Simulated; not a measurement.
# Sr2F2Dy2S4, r2SCAN: a self-consistent calculation at fixed positions

Program: an electronic-structure code (development build), plane waves with its own PAW datasets. The cell is a known structure type with other elements put in, at an estimated volume. It was generated, and needn't be a real material.

## Input

Lengths are in Å, energies in eV and positions fractional. Keys for the starting density, mixing and convergence are left out.

```yaml
crystal:
  lattice:
    - [4.051656, 0.0, 0.0]
    - [0.0, 4.051656, 0.0]
    - [0.0, 0.0, 13.721397]
  atoms:
    - { symbol: Sr, position: [0.25, 0.25, 0.1025] }
    - { symbol: Sr, position: [0.75, 0.75, 0.8975] }
    - { symbol: F, position: [0.75, 0.25, 0.0] }
    - { symbol: F, position: [0.25, 0.75, 0.0] }
    - { symbol: Dy, position: [0.25, 0.25, 0.6286] }
    - { symbol: Dy, position: [0.75, 0.75, 0.3714] }
    - { symbol: S, position: [0.25, 0.25, 0.379] }
    - { symbol: S, position: [0.75, 0.75, 0.621] }
    - { symbol: S, position: [0.25, 0.25, 0.811] }
    - { symbol: S, position: [0.75, 0.75, 0.189] }
kpoints:
  mp_grid: { grid: [5, 5, 2], shift: [0.5, 0.5, 0.0] }
magnetization:
  spin_polarized: false
scf:
  occupations: { method: fermi_dirac }
  lower_state_search: standard
hamiltonian:
  pseudopotentials: { kind: paw }
  xc: r2scan
basis:
  ecutwfc: 500
```

## Result

- Free energy: -33601.9519 eV per cell, -3360.1952 eV per atom (its zero depends on the PAW datasets)
- Energy extrapolated to zero smearing: -33601.6790 eV per cell
- Valence electrons: 98
- k-points at the start of the run: 26 (the crystal's symmetry wasn't imposed)
- Spin: not polarised

Electrons near each atom are the smooth valence density's integral over a sphere (radii in Å: Sr 1.40, F 0.96, Dy 1.40, S 1.32). The spheres may overlap, only waves up to 11 Å⁻¹ are summed, and the values aren't ionic charges.

| Atom | Electrons |
|---|---|
| Sr 1 | 8.03 |
| Sr 2 | 8.03 |
| F 3 | 6.77 |
| F 4 | 6.77 |
| Dy 5 | 17.74 |
| Dy 6 | 17.74 |
| S 7 | 5.34 |
| S 8 | 5.34 |
| S 9 | 5.39 |
| S 10 | 5.39 |

Long-wave Fourier components of the smooth valence density, as its integral over the cell times exp(-iG·r), in electrons:

| h k l | d, Å | Re | Im |
|---|---|---|---|
| 0 0 1 | 13.721 | -1.67 | 0.00 |
| 0 0 2 | 6.861 | 9.37 | 0.00 |
| 0 0 3 | 4.574 | 29.4 | 0.00 |
| 0 1 1 | 3.886 | 15.9 | 0.00 |
| 0 1 -1 | 3.886 | -15.9 | 0.00 |
| 1 0 1 | 3.886 | 15.9 | 0.00 |
| 1 0 -1 | 3.886 | -15.9 | 0.00 |
| 0 1 2 | 3.489 | -26.7 | 0.00 |
| 0 1 -2 | 3.489 | 26.7 | 0.00 |
| 1 0 2 | 3.489 | -26.7 | -0.02 |
| 1 0 -2 | 3.489 | 26.7 | 0.02 |
| 0 0 4 | 3.430 | -30.5 | 0.00 |
| 0 1 3 | 3.033 | 1.29 | 0.00 |
| 0 1 -3 | 3.033 | -1.29 | 0.00 |

This state isn't known to be the ground state.
